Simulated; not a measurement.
# Pt4Sb4Se4, PBEsol: a self-consistent calculation at fixed positions

Program: an electronic-structure code (development build), plane waves with its own PAW datasets. The cell is a known structure type with other elements put in, then strained and with its atoms displaced. It was generated, and needn't be a real material.

## Input

Lengths are in Å, energies in eV and positions fractional. Keys for the starting density, mixing and convergence are left out.

```yaml
crystal:
  lattice:
    - [6.487099, -0.003355, -0.04904]
    - [-0.003355, 6.473286, -0.152721]
    - [-0.04904, -0.152721, 6.511182]
  atoms:
    - { symbol: Pt, position: [0.940751, 0.030866, 0.992606] }
    - { symbol: Pt, position: [0.505632, 0.018725, 0.479211] }
    - { symbol: Pt, position: [0.495799, 0.465661, 0.055539] }
    - { symbol: Pt, position: [0.029361, 0.479979, 0.499606] }
    - { symbol: Sb, position: [0.644691, 0.640632, 0.672903] }
    - { symbol: Sb, position: [0.825944, 0.316826, 0.10409] }
    - { symbol: Sb, position: [0.152334, 0.882181, 0.368825] }
    - { symbol: Sb, position: [0.333907, 0.118127, 0.886479] }
    - { symbol: Se, position: [0.382312, 0.369837, 0.394508] }
    - { symbol: Se, position: [0.111513, 0.608364, 0.905556] }
    - { symbol: Se, position: [0.885907, 0.083191, 0.587682] }
    - { symbol: Se, position: [0.614235, 0.890824, 0.09374] }
kpoints:
  mp_grid: { grid: [3, 3, 3], shift: [0.5, 0.0, 0.0] }
magnetization:
  spin_polarized: false
scf:
  occupations: { method: cold, width: 0.1405 }
  lower_state_search: "off"
hamiltonian:
  pseudopotentials: { kind: paw }
  xc: pbesol
basis:
  ecutwfc: 420
```

## Result

- Free energy: -96864.3706 eV per cell, -8072.0309 eV per atom (its zero depends on the PAW datasets)
- Energy extrapolated to zero smearing: -96864.3716 eV per cell
- Valence electrons: 196
- k-points at the start of the run: 14
- Spin: not polarised

Electrons near each atom are the smooth valence density's integral over a sphere (radii in Å: Pt 1.40, Sb 1.40, Se 1.40). The spheres may overlap, only waves up to 11 Å⁻¹ are summed, and the values aren't ionic charges.

| Atom | Electrons |
|---|---|
| Pt 1 | 17.49 |
| Pt 2 | 17.04 |
| Pt 3 | 17.14 |
| Pt 4 | 16.81 |
| Sb 5 | 12.90 |
| Sb 6 | 13.79 |
| Sb 7 | 13.08 |
| Sb 8 | 13.03 |
| Se 9 | 15.14 |
| Se 10 | 14.82 |
| Se 11 | 15.02 |
| Se 12 | 15.08 |

Long-wave Fourier components of the smooth valence density, as its integral over the cell times exp(-iG·r), in electrons:

| h k l | d, Å | Re | Im |
|---|---|---|---|
| 0 0 1 | 6.505 | 4.67 | -5.56 |
| 1 0 0 | 6.487 | -1.98 | 2.90 |
| 0 1 0 | 6.468 | 8.22 | -11.7 |
| 0 1 -1 | 4.699 | 5.83 | 1.78 |
| 1 0 -1 | 4.628 | 0.85 | -2.09 |
| 1 -1 0 | 4.584 | 1.22 | 10.7 |
| 1 1 0 | 4.577 | 1.85 | 12.1 |
| 1 0 1 | 4.559 | -5.01 | 21.1 |
| 0 1 1 | 4.482 | -8.41 | 0.77 |
| 1 1 -1 | 3.823 | 14.2 | 8.84 |
| 1 -1 1 | 3.788 | 10.8 | 7.39 |
| 1 -1 -1 | 3.708 | 14.0 | -1.67 |
| 1 1 1 | 3.668 | 24.2 | -11.3 |
| 0 0 2 | 3.253 | 57.6 | -0.60 |

This state isn't known to be the ground state.
